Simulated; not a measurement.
# Sb4Tm4, r2SCAN: a self-consistent calculation at fixed positions

Program: an electronic-structure code (development build), plane waves with its own PAW datasets. The cell is strained, with displaced atoms. It was generated, and needn't be a real material.

## Input

Lengths are in Å, energies in eV and positions fractional. Keys for the starting density, mixing and convergence are left out.

```yaml
crystal:
  lattice:
    - [-3.17427, 6.154702, 3.104118]
    - [3.274633, -3.070748, 6.295393]
    - [3.137605, 3.033959, 0.050119]
  atoms:
    - { symbol: Sb, position: [0.005017, 0.040966, 0.95958] }
    - { symbol: Sb, position: [0.021929, 0.518293, 0.512524] }
    - { symbol: Sb, position: [0.521421, 0.757235, 0.782749] }
    - { symbol: Sb, position: [0.522105, 0.22775, 0.211235] }
    - { symbol: Tm, position: [0.313195, 0.378194, 0.851046] }
    - { symbol: Tm, position: [0.24002, 0.866524, 0.426763] }
    - { symbol: Tm, position: [0.747936, 0.13202, 0.628211] }
    - { symbol: Tm, position: [0.740363, 0.603343, 0.184468] }
kpoints:
  mp_grid: { grid: [3, 3, 4], shift: [0.5, 0.5, 0.5] }
magnetization:
  spin_polarized: false
scf:
  occupations: { method: fermi_dirac }
  lower_state_search: standard
hamiltonian:
  pseudopotentials: { kind: paw }
  xc: r2scan
basis:
  ecutwfc: 500
```

## Result

- Free energy: -77692.2139 eV per cell, -9711.5267 eV per atom (its zero depends on the PAW datasets)
- Energy extrapolated to zero smearing: -77691.5707 eV per cell
- Valence electrons: 152
- k-points at the start of the run: 18
- Spin: not polarised

Electrons near each atom are the smooth valence density's integral over a sphere (radii in Å: Sb 1.40, Tm 1.40). The spheres may overlap, only waves up to 11 Å⁻¹ are summed, and the values aren't ionic charges.

| Atom | Electrons |
|---|---|
| Sb 1 | 13.22 |
| Sb 2 | 13.21 |
| Sb 3 | 13.30 |
| Sb 4 | 13.38 |
| Tm 5 | 20.80 |
| Tm 6 | 20.78 |
| Tm 7 | 20.87 |
| Tm 8 | 20.78 |

Long-wave Fourier components of the smooth valence density, as its integral over the cell times exp(-iG·r), in electrons:

| h k l | d, Å | Re | Im |
|---|---|---|---|
| 0 1 0 | 7.596 | -1.51 | -3.55 |
| 1 0 0 | 7.188 | -8.28 | 3.07 |
| 1 -1 0 | 5.776 | -0.25 | -4.65 |
| 1 1 0 | 4.801 | 9.26 | 2.99 |
| 0 0 1 | 4.190 | -6.27 | 6.88 |
| 1 0 1 | 4.157 | -1.46 | 1.10 |
| 0 1 1 | 3.811 | 3.69 | -3.18 |
| 0 2 0 | 3.798 | 0.76 | -9.11 |
| 1 -1 1 | 3.678 | 1.60 | 7.60 |
| 1 -2 0 | 3.645 | -28.5 | 9.85 |
| 1 1 1 | 3.617 | -28.4 | 7.01 |
| 2 0 0 | 3.594 | -23.7 | -1.39 |
| 0 1 -1 | 3.541 | -25.8 | -16.2 |
| 2 -1 0 | 3.506 | -9.91 | -3.97 |

This state isn't known to be the ground state.
